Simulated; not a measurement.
# Ba2Au4S4, PBE: a self-consistent calculation at fixed positions

Program: an electronic-structure code (development build), plane waves with its own PAW datasets. The cell is strained, with displaced atoms. It was generated, and needn't be a real material.

## Input

Lengths are in Å, energies in eV and positions fractional. Keys for the starting density, mixing and convergence are left out.

```yaml
crystal:
  lattice:
    - [-0.103588, 6.204185, 0.259294]
    - [6.501569, -0.103588, 0.019711]
    - [3.179267, 2.790847, -6.280981]
  atoms:
    - { symbol: Ba, position: [0.395578, 0.602384, 0.759763] }
    - { symbol: Ba, position: [0.613066, 0.370636, 0.247817] }
    - { symbol: Au, position: [0.970161, 0.459672, 0.533102] }
    - { symbol: Au, position: [0.549791, 0.025101, 0.953209] }
    - { symbol: Au, position: [0.989219, 0.005185, 0.511372] }
    - { symbol: Au, position: [0.998251, 0.998204, 0.003011] }
    - { symbol: S, position: [0.142495, 0.375009, 0.246456] }
    - { symbol: S, position: [0.405576, 0.14358, 0.764926] }
    - { symbol: S, position: [0.843257, 0.614742, 0.757559] }
    - { symbol: S, position: [0.615557, 0.846341, 0.290335] }
kpoints:
  mp_grid: { grid: [3, 3, 3], shift: [0.5, 0.0, 0.5] }
magnetization:
  spin_polarized: false
scf:
  occupations: { method: fermi_dirac, width: 0.0124 }
  lower_state_search: "off"
hamiltonian:
  pseudopotentials: { kind: paw }
  xc: pbe
basis:
  ecutwfc: 420
```

## Result

- Free energy: -68110.7129 eV per cell, -6811.0713 eV per atom (its zero depends on the PAW datasets)
- Energy extrapolated to zero smearing: -68110.7129 eV per cell
- Valence electrons: 120
- k-points at the start of the run: 14
- Spin: not polarised

Electrons near each atom are the smooth valence density's integral over a sphere (radii in Å: Ba 1.40, Au 1.40, S 1.32). The spheres may overlap, only waves up to 11 Å⁻¹ are summed, and the values aren't ionic charges.

| Atom | Electrons |
|---|---|
| Ba 1 | 7.42 |
| Ba 2 | 7.36 |
| Au 3 | 17.93 |
| Au 4 | 18.45 |
| Au 5 | 17.90 |
| Au 6 | 17.78 |
| S 7 | 5.51 |
| S 8 | 6.51 |
| S 9 | 5.58 |
| S 10 | 5.35 |

Long-wave Fourier components of the smooth valence density, as its integral over the cell times exp(-iG·r), in electrons:

| h k l | d, Å | Re | Im |
|---|---|---|---|
| 0 0 1 | 6.404 | -0.27 | 9.37 |
| 0 1 0 | 5.815 | 21.5 | -7.99 |
| 0 1 1 | 5.776 | 23.5 | 2.74 |
| 1 0 0 | 5.759 | 20.6 | 10.5 |
| 1 0 1 | 5.399 | -25.4 | -1.62 |
| 1 -1 0 | 4.556 | 3.34 | 4.65 |
| 1 1 1 | 4.409 | 0.52 | 7.13 |
| 1 -1 -1 | 3.813 | -3.26 | 4.23 |
| 1 1 0 | 3.745 | -1.43 | 1.36 |
| 1 0 -1 | 3.657 | -27.5 | 0.92 |
| 1 -1 1 | 3.620 | 4.12 | -6.76 |
| 0 1 -1 | 3.582 | 28.4 | -0.38 |
| 0 1 2 | 3.555 | 31.4 | 6.79 |
| 1 1 2 | 3.527 | 3.90 | -5.75 |

This state isn't known to be the ground state.
